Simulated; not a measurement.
# PbF6ZnHg, PBE: a self-consistent calculation at fixed positions

Program: an electronic-structure code (development build), plane waves with its own PAW datasets. The cell is a crystal's, with a point defect. It was generated, and needn't be a real material.

## Input

Lengths are in Å, energies in eV and positions fractional. Keys for the starting density, mixing and convergence are left out.

```yaml
crystal:
  lattice:
    - [2.782638, 4.807191, 0.137968]
    - [-2.837491, 4.838861, -0.011496]
    - [0.153596, -3.149242, 5.162893]
  atoms:
    - { symbol: Pb, position: [0.455364, 0.500644, 0.494085] }
    - { symbol: F, position: [0.260982, 0.627479, 0.764983] }
    - { symbol: F, position: [0.937564, 0.219691, 0.718971] }
    - { symbol: F, position: [0.619968, 0.915537, 0.775244] }
    - { symbol: F, position: [0.739759, 0.341362, 0.176309] }
    - { symbol: F, position: [0.092464, 0.749688, 0.218834] }
    - { symbol: F, position: [0.418775, 0.039923, 0.248476] }
    - { symbol: Zn, position: [0.948424, 0.023935, 0.953778] }
    - { symbol: Hg, position: [0.812986, 0.888118, 0.442667] }
kpoints:
  mp_grid: { grid: [4, 4, 4], shift: [0.5, 0.0, 0.0] }
magnetization:
  spin_polarized: false
scf:
  occupations: { method: fermi_dirac, width: 0.1222 }
  lower_state_search: "off"
hamiltonian:
  pseudopotentials: { kind: paw }
  xc: pbe
total_charge: 1
basis:
  ecutwfc: 420
```

## Result

- Free energy: -33891.4792 eV per cell, -3765.7199 eV per atom (its zero depends on the PAW datasets)
- Energy extrapolated to zero smearing: -33891.4113 eV per cell
- Valence electrons: 87
- k-points at the start of the run: 32
- Spin: not polarised

Electrons near each atom are the smooth valence density's integral over a sphere (radii in Å: Pb 1.40, F 0.96, Zn 1.40, Hg 1.40). The spheres may overlap, only waves up to 11 Å⁻¹ are summed, and the values aren't ionic charges.

| Atom | Electrons |
|---|---|
| Pb 1 | 11.83 |
| F 2 | 6.67 |
| F 3 | 6.66 |
| F 4 | 6.62 |
| F 5 | 6.64 |
| F 6 | 6.64 |
| F 7 | 6.68 |
| Zn 8 | 11.46 |
| Hg 9 | 18.76 |

Long-wave Fourier components of the smooth valence density, as its integral over the cell times exp(-iG·r), in electrons:

| h k l | d, Å | Re | Im |
|---|---|---|---|
| 0 0 1 | 5.198 | -11.8 | -2.71 |
| 1 0 0 | 4.688 | 5.89 | 15.3 |
| 0 1 0 | 4.613 | 16.7 | 9.75 |
| 1 1 -1 | 4.573 | 0.51 | -17.9 |
| 0 1 -1 | 4.197 | 4.18 | -7.87 |
| 1 1 0 | 4.150 | 18.8 | 19.5 |
| 1 0 -1 | 4.000 | 8.16 | -8.04 |
| 1 0 1 | 3.123 | 11.6 | -2.71 |
| 0 1 1 | 2.998 | 6.88 | -9.30 |
| 1 1 -2 | 2.993 | 20.8 | 14.8 |
| 1 -1 0 | 2.807 | 7.35 | 13.9 |
| 1 2 -1 | 2.804 | 13.0 | -9.84 |
| 2 1 -1 | 2.775 | 5.07 | 2.29 |
| 0 1 -2 | 2.667 | 10.5 | -9.67 |

This state isn't known to be the ground state.
